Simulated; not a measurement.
# CuNi3, a composed functional: a self-consistent calculation at fixed positions

Program: an electronic-structure code (development build), plane waves with its own PAW datasets. The cell is a known structure type with other elements put in, at an estimated volume. It was generated, and needn't be a real material.

## Input

Lengths are in Å, energies in eV and positions fractional. Keys for the starting density, mixing and convergence are left out.

```yaml
crystal:
  lattice:
    - [0.0, 3.99993504, 0.0]
    - [3.99993504, 0.0, 0.0]
    - [1.99996752, 1.99996752, -3.875362]
  atoms:
    - { symbol: Cu, position: [0.0, 0.0, 0.0], spin: 1.0 }
    - { symbol: Ni, position: [0.5, 0.5, 0.0], spin: 2.0 }
    - { symbol: Ni, position: [0.25, 0.75, 0.5], spin: 2.0 }
    - { symbol: Ni, position: [0.75, 0.25, 0.5], spin: 2.0 }
kpoints:
  mp_grid: { grid: [5, 5, 5], shift: [0, 0, 0] }
magnetization:
  spin_polarized: true
scf:
  occupations: { method: fermi_dirac }
hamiltonian:
  pseudopotentials: { kind: paw }
  xc: { preset: r2scan0, exx: 0.343 }
basis:
  ecutwfc: 500
```

## Result

- Free energy: -24152.2919 eV per cell, -6038.0730 eV per atom (its zero depends on the PAW datasets)
- Energy extrapolated to zero smearing: -24152.2895 eV per cell
- Valence electrons: 73
- k-points at the start of the run: 18
- Spin: collinear
- Total spin moment of the cell: about 5.0 μB

Electrons near each atom are the smooth valence density's integral over a sphere (radii in Å: Cu 1.40, Ni 1.38). The spheres may overlap, only waves up to 11 Å⁻¹ are summed, and the values aren't ionic charges. The spin moments are the program's own, from other spheres that don't overlap.

| Atom | Electrons | Spin moment, μB |
|---|---|---|
| Cu 1 | 18.35 | -0.01 |
| Ni 2 | 16.99 | 1.68 |
| Ni 3 | 16.95 | 1.74 |
| Ni 4 | 16.95 | 1.74 |

Long-wave Fourier components of the smooth valence density, as its integral over the cell times exp(-iG·r), in electrons:

| h k l | d, Å | Re | Im |
|---|---|---|---|
| 0 0 1 | 3.875 | 1.26 | 0.00 |
| 0 1 0 | 3.554 | 1.21 | 0.00 |
| 1 0 0 | 3.554 | 1.21 | 0.00 |
| 0 1 1 | 3.554 | 1.21 | 0.00 |
| 1 0 1 | 3.554 | 1.21 | 0.00 |
| 1 1 1 | 2.828 | 1.21 | 0.00 |
| 1 -1 0 | 2.828 | 1.21 | 0.00 |
| 1 1 0 | 2.285 | 47.0 | 0.00 |
| 1 -1 1 | 2.285 | 47.0 | 0.00 |
| 1 -1 -1 | 2.285 | 47.0 | 0.00 |
| 1 1 2 | 2.285 | 47.0 | 0.00 |
| 0 1 -1 | 2.170 | 1.12 | 0.00 |
| 1 0 -1 | 2.170 | 1.12 | 0.00 |
| 0 1 2 | 2.170 | 1.12 | 0.00 |

This state isn't known to be the ground state.
